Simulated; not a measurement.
# Pd9Ce3, PBE: a self-consistent calculation at fixed positions

Program: an electronic-structure code (development build), plane waves with its own PAW datasets. The cell is a known structure type with other elements put in, then strained and with its atoms displaced. It was generated, and needn't be a real material.

## Input

Lengths are in Å, energies in eV and positions fractional. Keys for the starting density, mixing and convergence are left out.

```yaml
crystal:
  lattice:
    - [2.68023, 4.638584, -0.005866]
    - [-2.668325, 4.63171, -0.006587]
    - [-0.002777, -3.101977, 8.854806]
  atoms:
    - { symbol: Pd, position: [0.575515, 0.07678, 0.249891] }
    - { symbol: Pd, position: [0.57584, 0.58868, 0.247032] }
    - { symbol: Pd, position: [0.093151, 0.575354, 0.248473] }
    - { symbol: Pd, position: [0.407322, 0.919461, 0.753744] }
    - { symbol: Pd, position: [0.923072, 0.429276, 0.760093] }
    - { symbol: Pd, position: [0.411134, 0.413858, 0.745924] }
    - { symbol: Pd, position: [0.33117, 0.339423, 0.003319] }
    - { symbol: Pd, position: [0.648093, 0.671341, 0.996723] }
    - { symbol: Ce, position: [0.132473, 0.146684, 0.417561] }
    - { symbol: Ce, position: [0.857089, 0.878111, 0.587082] }
    - { symbol: Ce, position: [0.999602, 0.01251, 0.005469] }
    - { symbol: Pd, position: [0.496391, 0.493096, 0.497973] }
kpoints:
  mp_grid: { grid: [4, 4, 2], shift: [0.5, 0.0, 0.5] }
magnetization:
  spin_polarized: false
scf:
  occupations: { method: fermi_dirac }
  lower_state_search: "off"
hamiltonian:
  pseudopotentials: { kind: paw }
  xc: pbe
basis:
  ecutwfc: 420
```

## Result

- Free energy: -82490.1764 eV per cell, -6874.1814 eV per atom (its zero depends on the PAW datasets)
- Energy extrapolated to zero smearing: -82489.8081 eV per cell
- Valence electrons: 198
- k-points at the start of the run: 16
- Spin: not polarised

Electrons near each atom are the smooth valence density's integral over a sphere (radii in Å: Pd 1.40, Ce 1.40). The spheres may overlap, only waves up to 11 Å⁻¹ are summed, and the values aren't ionic charges.

| Atom | Electrons |
|---|---|
| Pd 1 | 17.47 |
| Pd 2 | 17.47 |
| Pd 3 | 17.46 |
| Pd 4 | 17.45 |
| Pd 5 | 17.45 |
| Pd 6 | 17.46 |
| Pd 7 | 17.43 |
| Pd 8 | 17.41 |
| Ce 9 | 9.38 |
| Ce 10 | 9.38 |
| Ce 11 | 9.28 |
| Pd 12 | 17.43 |

Long-wave Fourier components of the smooth valence density, as its integral over the cell times exp(-iG·r), in electrons:

| h k l | d, Å | Re | Im |
|---|---|---|---|
| 0 0 1 | 8.851 | 10.9 | -0.36 |
| 1 1 -1 | 4.568 | -36.4 | -2.56 |
| 1 0 0 | 4.568 | -39.1 | -4.77 |
| 0 1 0 | 4.558 | -37.7 | -0.64 |
| 0 0 2 | 4.425 | -29.1 | 0.57 |
| 1 0 -1 | 4.380 | -9.50 | -2.33 |
| 1 1 0 | 4.372 | -10.3 | 0.58 |
| 0 1 -1 | 4.372 | -9.95 | 1.39 |
| 1 1 -2 | 3.805 | 8.28 | 1.49 |
| 1 0 1 | 3.800 | 6.71 | 1.50 |
| 0 1 1 | 3.793 | 6.50 | 1.39 |
| 1 0 -2 | 3.495 | -1.13 | 0.89 |
| 0 1 -2 | 3.491 | -1.16 | -0.76 |
| 1 1 1 | 3.487 | -2.52 | -3.76 |

This state isn't known to be the ground state.
